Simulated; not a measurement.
# SHf, PBEsol with spin-orbit coupling: a self-consistent calculation at fixed positions

Program: an electronic-structure code (development build), plane waves with its own PAW datasets. The cell is a known structure type with other elements put in, at an estimated volume, with no exact symmetry. It was generated, and needn't be a real material.

## Input

Lengths are in Å, energies in eV and positions fractional. Keys for the starting density, mixing and convergence are left out.

```yaml
crystal:
  lattice:
    - [-0.00712857, 2.6673018, 2.66833775]
    - [2.66987016, 0.00193678, 2.6592714]
    - [2.68787475, 2.67624103, -0.01606881]
  atoms:
    - { symbol: S, position: [0.999627, 0.022348, 0.003508] }
    - { symbol: Hf, position: [0.495389, 0.517554, 0.452054] }
kpoints:
  mp_grid: { grid: [6, 6, 6], shift: [0.0, 0.0, 0.0] }
magnetization:
  noncollinear: true
  spin_orbit: true
scf:
  occupations: { method: gaussian, width: 0.0112 }
hamiltonian:
  pseudopotentials: { kind: paw_fr }
  xc: pbesol
basis:
  ecutwfc: 420
```

## Result

- Free energy: -16503.2855 eV per cell, -8251.6428 eV per atom (its zero depends on the PAW datasets)
- Energy extrapolated to zero smearing: -16503.2855 eV per cell
- Valence electrons: 32
- k-points at the start of the run: 112
- Spin: spinor wavefunctions, with every site's spin moment under 0.01 μB

Electrons near each atom are the smooth valence density's integral over a sphere (radii in Å: S 1.32, Hf 1.40). The spheres may overlap, only waves up to 11 Å⁻¹ are summed, and the values aren't ionic charges.

| Atom | Electrons |
|---|---|
| S 1 | 5.55 |
| Hf 2 | 23.97 |

Long-wave Fourier components of the smooth valence density, as its integral over the cell times exp(-iG·r), in electrons:

| h k l | d, Å | Re | Im |
|---|---|---|---|
| 0 0 1 | 3.105 | -14.2 | -5.39 |
| 1 0 0 | 3.092 | -14.9 | -0.51 |
| 1 1 1 | 3.081 | -14.5 | -4.35 |
| 0 1 0 | 3.078 | -14.8 | 1.56 |
| 0 1 1 | 2.682 | 17.8 | 2.72 |
| 1 1 0 | 2.672 | 18.0 | -1.58 |
| 1 0 1 | 2.671 | 17.1 | 5.14 |
| 1 0 -1 | 1.902 | 11.6 | -3.04 |
| 1 1 2 | 1.896 | 10.5 | 5.52 |
| 0 1 -1 | 1.891 | 11.0 | -4.59 |
| 1 -1 0 | 1.889 | 11.8 | 1.65 |
| 2 1 1 | 1.886 | 11.5 | 2.67 |
| 1 2 1 | 1.884 | 11.8 | 1.04 |
| 0 1 2 | 1.623 | -7.87 | -4.28 |

This state isn't known to be the ground state.
